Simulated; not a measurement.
# Ru2O4, r2SCAN +U: a self-consistent calculation at fixed positions

Program: an electronic-structure code (development build), plane waves with its own PAW datasets. The cell is a known structure type with other elements put in, at an estimated volume. It was generated, and needn't be a real material.

## Input

Lengths are in Å, energies in eV and positions fractional. Keys for the starting density, mixing and convergence are left out.

```yaml
crystal:
  lattice:
    - [4.55584468, 0.0, 0.0]
    - [0.0, 4.55584468, 0.0]
    - [0.0, 0.0, 2.99479214]
  atoms:
    - { symbol: Ru, position: [0.0, 0.0, 0.0], spin: 4.0 }
    - { symbol: Ru, position: [0.5, 0.5, 0.5], spin: -4.0 }
    - { symbol: O, position: [0.304, 0.304, 0.0] }
    - { symbol: O, position: [0.696, 0.696, 0.0] }
    - { symbol: O, position: [0.804, 0.196, 0.5] }
    - { symbol: O, position: [0.196, 0.804, 0.5] }
kpoints:
  mp_grid: { grid: [4, 4, 6], shift: [0.0, 0.0, 0.0] }
magnetization:
  spin_polarized: true
scf:
  occupations: { method: fermi_dirac }
hamiltonian:
  pseudopotentials: { kind: paw }
  xc: r2scan
  hubbard:
    projectors: all-electron-ortho-atomic
    sites: [{ species: Ru, l: d, u_eff: 2.87 }]
basis:
  ecutwfc: 500
```

## Result

- Free energy: -14047.8339 eV per cell, -2341.3056 eV per atom (its zero depends on the PAW datasets)
- Energy extrapolated to zero smearing: -14047.8325 eV per cell
- Valence electrons: 56
- k-points at the start of the run: 28
- Spin: collinear
- Total spin moment of the cell: about 0.0 μB

Electrons near each atom are the smooth valence density's integral over a sphere (radii in Å: Ru 1.40, O 0.95). The spheres may overlap, only waves up to 11 Å⁻¹ are summed, and the values aren't ionic charges. The spin moments are the program's own, from other spheres that don't overlap.

| Atom | Electrons | Spin moment, μB |
|---|---|---|
| Ru 1 | 15.83 | 1.10 |
| Ru 2 | 15.83 | -1.10 |
| O 3 | 5.82 | -0.02 |
| O 4 | 5.82 | -0.02 |
| O 5 | 5.82 | 0.02 |
| O 6 | 5.82 | 0.02 |

Long-wave Fourier components of the smooth valence density, as its integral over the cell times exp(-iG·r), in electrons:

| h k l | d, Å | Re | Im |
|---|---|---|---|
| 1 1 0 | 3.221 | 22.0 | 0.00 |
| 1 -1 0 | 3.221 | 22.0 | 0.00 |
| 0 1 1 | 2.502 | 10.5 | 0.00 |
| 0 1 -1 | 2.502 | 10.5 | 0.00 |
| 1 0 1 | 2.502 | 10.5 | 0.00 |
| 1 0 -1 | 2.502 | 10.5 | 0.00 |
| 0 2 0 | 2.278 | 3.09 | 0.00 |
| 2 0 0 | 2.278 | 3.09 | 0.00 |
| 1 1 1 | 2.193 | -12.0 | 0.00 |
| 1 1 -1 | 2.193 | -12.0 | 0.00 |
| 1 -1 1 | 2.193 | 12.0 | 0.00 |
| 1 -1 -1 | 2.193 | 12.0 | 0.00 |
| 1 2 0 | 2.037 | 7.56 | 0.00 |
| 1 -2 0 | 2.037 | -7.56 | 0.00 |

This state isn't known to be the ground state.
